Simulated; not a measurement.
# HSnGaCaSr2CuO6W, PBEsol: a self-consistent calculation at fixed positions

Program: an electronic-structure code (development build), plane waves with its own PAW datasets. The cell is a stack of two films. It was generated, and needn't be a real material.

## Input

Lengths are in Å, energies in eV and positions fractional. Keys for the starting density, mixing and convergence are left out.

```yaml
crystal:
  lattice:
    - [4.902988, 0.00881, -0.007603]
    - [0.009333, 5.205091, -0.001935]
    - [-0.013911, -0.003341, 8.917469]
  atoms:
    - { symbol: H, position: [0.473066, 0.366773, 0.192739] }
    - { symbol: Sn, position: [0.941296, 0.824735, 0.068417] }
    - { symbol: Ga, position: [0.472155, 0.040943, 0.163144] }
    - { symbol: Ca, position: [0.945317, 0.418287, 0.296846] }
    - { symbol: Sr, position: [0.109469, 0.315158, 0.817654] }
    - { symbol: Sr, position: [0.583795, 0.818152, 0.817532] }
    - { symbol: Cu, position: [0.10508, 0.810962, 0.561322], spin: 1.0 }
    - { symbol: O, position: [0.574226, 0.316011, 0.772697] }
    - { symbol: O, position: [0.069859, 0.848746, 0.837957] }
    - { symbol: W, position: [0.613756, 0.320694, 0.548462], spin: 1.0 }
    - { symbol: O, position: [0.311709, 0.108964, 0.544243] }
    - { symbol: O, position: [0.361259, 0.640825, 0.534007] }
    - { symbol: O, position: [0.875964, 0.536514, 0.558068] }
    - { symbol: O, position: [0.785252, 0.037768, 0.545512] }
kpoints:
  mp_grid: { grid: [4, 4, 2], shift: [0.5, 0.5, 0.5] }
magnetization:
  spin_polarized: true
scf:
  occupations: { method: fermi_dirac, width: 0.1181 }
hamiltonian:
  pseudopotentials: { kind: paw }
  xc: pbesol
basis:
  ecutwfc: 420
```

## Result

- Free energy: -38697.8860 eV per cell, -2764.1347 eV per atom (its zero depends on the PAW datasets)
- Energy extrapolated to zero smearing: -38697.8004 eV per cell
- Valence electrons: 127
- k-points at the start of the run: 16
- Spin: collinear
- Total spin moment of the cell: about 0.4 μB

Electrons near each atom are the smooth valence density's integral over a sphere (radii in Å: H 0.66, Sn 1.40, Ga 1.40, Ca 1.40, Sr 1.40, Cu 1.40, O 0.95, W 1.40). The spheres may overlap, only waves up to 11 Å⁻¹ are summed, and the values aren't ionic charges. The spin moments are the program's own, from other spheres that don't overlap.

| Atom | Electrons | Spin moment, μB |
|---|---|---|
| H 1 | 0.61 | 0.00 |
| Sn 2 | 12.39 | 0.00 |
| Ga 3 | 11.95 | 0.00 |
| Ca 4 | 8.47 | 0.00 |
| Sr 5 | 8.13 | 0.00 |
| Sr 6 | 8.15 | 0.00 |
| Cu 7 | 20.63 | 0.20 |
| O 8 | 5.68 | 0.00 |
| O 9 | 5.64 | 0.00 |
| W 10 | 14.29 | 0.01 |
| O 11 | 5.76 | 0.04 |
| O 12 | 5.89 | 0.04 |
| O 13 | 5.94 | 0.03 |
| O 14 | 5.88 | 0.02 |

Long-wave Fourier components of the smooth valence density, as its integral over the cell times exp(-iG·r), in electrons:

| h k l | d, Å | Re | Im |
|---|---|---|---|
| 0 0 1 | 8.917 | -24.3 | 18.6 |
| 0 1 0 | 5.205 | 12.3 | 8.98 |
| 1 0 0 | 4.903 | 9.89 | 0.13 |
| 0 1 -1 | 4.497 | 14.6 | 5.91 |
| 0 1 1 | 4.494 | 6.12 | 0.63 |
| 0 0 2 | 4.459 | 16.8 | -26.6 |
| 1 0 -1 | 4.302 | -5.26 | 2.91 |
| 1 0 1 | 4.291 | 2.39 | 5.33 |
| 1 1 0 | 3.575 | 5.66 | 16.3 |
| 1 -1 0 | 3.563 | -13.7 | -30.8 |
| 0 1 -2 | 3.387 | -2.93 | 30.4 |
| 0 1 2 | 3.385 | 14.3 | 2.56 |
| 1 1 -1 | 3.322 | -18.7 | -16.5 |
| 1 1 1 | 3.315 | -24.7 | 16.3 |

This state isn't known to be the ground state.
